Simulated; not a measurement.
# Cs2Cl6YNa, PBE: a self-consistent calculation at fixed positions

Program: an electronic-structure code (development build), plane waves with its own PAW datasets. The cell is a crystal's, with a point defect. It was generated, and needn't be a real material.

## Input

Lengths are in Å, energies in eV and positions fractional. Keys for the starting density, mixing and convergence are left out.

```yaml
crystal:
  lattice:
    - [-0.002712, 5.470687, 5.471526]
    - [5.463909, -0.000851, 5.469666]
    - [5.462659, 5.467576, 0.000399]
  atoms:
    - { symbol: Cs, position: [0.269783, 0.25549, 0.237885] }
    - { symbol: Cs, position: [0.742717, 0.744704, 0.735624] }
    - { symbol: Cl, position: [0.972175, 0.985108, 0.005733] }
    - { symbol: Cl, position: [0.733558, 0.268822, 0.230613] }
    - { symbol: Cl, position: [0.25732, 0.7735, 0.222385] }
    - { symbol: Cl, position: [0.260946, 0.741042, 0.754087] }
    - { symbol: Cl, position: [0.751607, 0.253303, 0.73941] }
    - { symbol: "Y", position: [0.229751, 0.271882, 0.751921] }
    - { symbol: Cl, position: [0.766018, 0.735614, 0.240295] }
    - { symbol: Na, position: [0.485901, 0.506726, 0.517487] }
kpoints:
  mp_grid: { grid: [3, 3, 3], shift: [0.0, 0.5, 0.5] }
magnetization:
  spin_polarized: false
scf:
  occupations: { method: fermi_dirac }
  lower_state_search: "off"
hamiltonian:
  pseudopotentials: { kind: paw }
  xc: pbe
basis:
  ecutwfc: 420
```

## Result

- Free energy: -23161.2291 eV per cell, -2316.1229 eV per atom (its zero depends on the PAW datasets)
- Energy extrapolated to zero smearing: -23161.0804 eV per cell
- Valence electrons: 80
- k-points at the start of the run: 14
- Spin: not polarised

Electrons near each atom are the smooth valence density's integral over a sphere (radii in Å: Cs 1.40, Cl 1.28, Y 1.40, Na 1.40). The spheres may overlap, only waves up to 11 Å⁻¹ are summed, and the values aren't ionic charges.

| Atom | Electrons |
|---|---|
| Cs 1 | 6.67 |
| Cs 2 | 6.67 |
| Cl 3 | 6.08 |
| Cl 4 | 6.13 |
| Cl 5 | 6.12 |
| Cl 6 | 6.15 |
| Cl 7 | 6.14 |
| Y 8 | 8.64 |
| Cl 9 | 6.17 |
| Na 10 | 8.42 |

Long-wave Fourier components of the smooth valence density, as its integral over the cell times exp(-iG·r), in electrons:

| h k l | d, Å | Re | Im |
|---|---|---|---|
| 1 0 0 | 6.317 | -2.93 | -1.94 |
| 0 1 0 | 6.314 | -4.66 | -1.42 |
| 1 1 1 | 6.313 | -0.60 | -0.36 |
| 0 0 1 | 6.312 | -0.16 | 3.11 |
| 1 1 0 | 5.470 | 10.7 | 0.93 |
| 1 0 1 | 5.470 | 15.1 | 0.44 |
| 0 1 1 | 5.465 | 15.0 | -2.00 |
| 2 1 1 | 3.869 | 8.92 | 2.14 |
| 1 -1 0 | 3.867 | 13.0 | 0.81 |
| 0 1 -1 | 3.867 | 9.57 | 2.08 |
| 1 0 -1 | 3.867 | 9.13 | -0.07 |
| 1 2 1 | 3.866 | 9.17 | 0.51 |
| 1 1 2 | 3.864 | 13.0 | -0.95 |
| 2 1 0 | 3.299 | -4.44 | 2.17 |

This state isn't known to be the ground state.
